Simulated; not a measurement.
# BaHGeGa, PBE: a self-consistent calculation at fixed positions

Program: an electronic-structure code (development build), plane waves with its own PAW datasets. The cell is a known structure type with other elements put in, at an estimated volume. It was generated, and needn't be a real material.

## Input

Lengths are in Å, energies in eV and positions fractional. Keys for the starting density, mixing and convergence are left out.

```yaml
crystal:
  lattice:
    - [4.374389, 0.0, 0.0]
    - [-2.187194, 3.788336, 0.0]
    - [0.0, 0.0, 5.148333]
  atoms:
    - { symbol: Ba, position: [0.0, 0.0, 0.0] }
    - { symbol: H, position: [0.6667, 0.3333, 0.9056] }
    - { symbol: Ge, position: [0.3333, 0.6667, 0.4402] }
    - { symbol: Ga, position: [0.6667, 0.3333, 0.5585] }
kpoints:
  mp_grid: { grid: [5, 5, 4], shift: [0.0, 0.0, 0.5] }
magnetization:
  spin_polarized: false
scf:
  occupations: { method: fermi_dirac }
  lower_state_search: "off"
hamiltonian:
  pseudopotentials: { kind: paw }
  xc: pbe
basis:
  ecutwfc: 420
```

## Result

- Free energy: -14045.4170 eV per cell, -3511.3542 eV per atom (its zero depends on the PAW datasets)
- Energy extrapolated to zero smearing: -14045.4150 eV per cell
- Valence electrons: 38
- k-points at the start of the run: 30
- Spin: not polarised

Electrons near each atom are the smooth valence density's integral over a sphere (radii in Å: Ba 1.40, H 0.66, Ge 1.40, Ga 1.40). The spheres may overlap, only waves up to 11 Å⁻¹ are summed, and the values aren't ionic charges.

| Atom | Electrons |
|---|---|
| Ba 1 | 7.39 |
| H 2 | 0.67 |
| Ge 3 | 12.95 |
| Ga 4 | 12.09 |

Long-wave Fourier components of the smooth valence density, as its integral over the cell times exp(-iG·r), in electrons:

| h k l | d, Å | Re | Im |
|---|---|---|---|
| 0 0 1 | 5.148 | -14.4 | 0.08 |
| 1 0 0 | 3.788 | -6.12 | 0.00 |
| 0 1 0 | 3.788 | -6.12 | 0.00 |
| 1 -1 0 | 3.788 | -6.13 | 0.00 |
| 0 1 1 | 3.051 | 18.4 | -1.04 |
| 0 1 -1 | 3.051 | 5.68 | -0.97 |
| 1 0 1 | 3.051 | 5.68 | 0.97 |
| 1 0 -1 | 3.051 | 18.4 | 1.04 |
| 1 -1 1 | 3.051 | 18.4 | -1.04 |
| 1 -1 -1 | 3.051 | 5.70 | -0.97 |
| 0 0 2 | 2.574 | 15.2 | 1.00 |
| 1 1 0 | 2.187 | 17.1 | 0.00 |
| 2 -1 0 | 2.187 | 17.1 | 0.00 |
| 1 -2 0 | 2.187 | 17.1 | 0.00 |

This state isn't known to be the ground state.
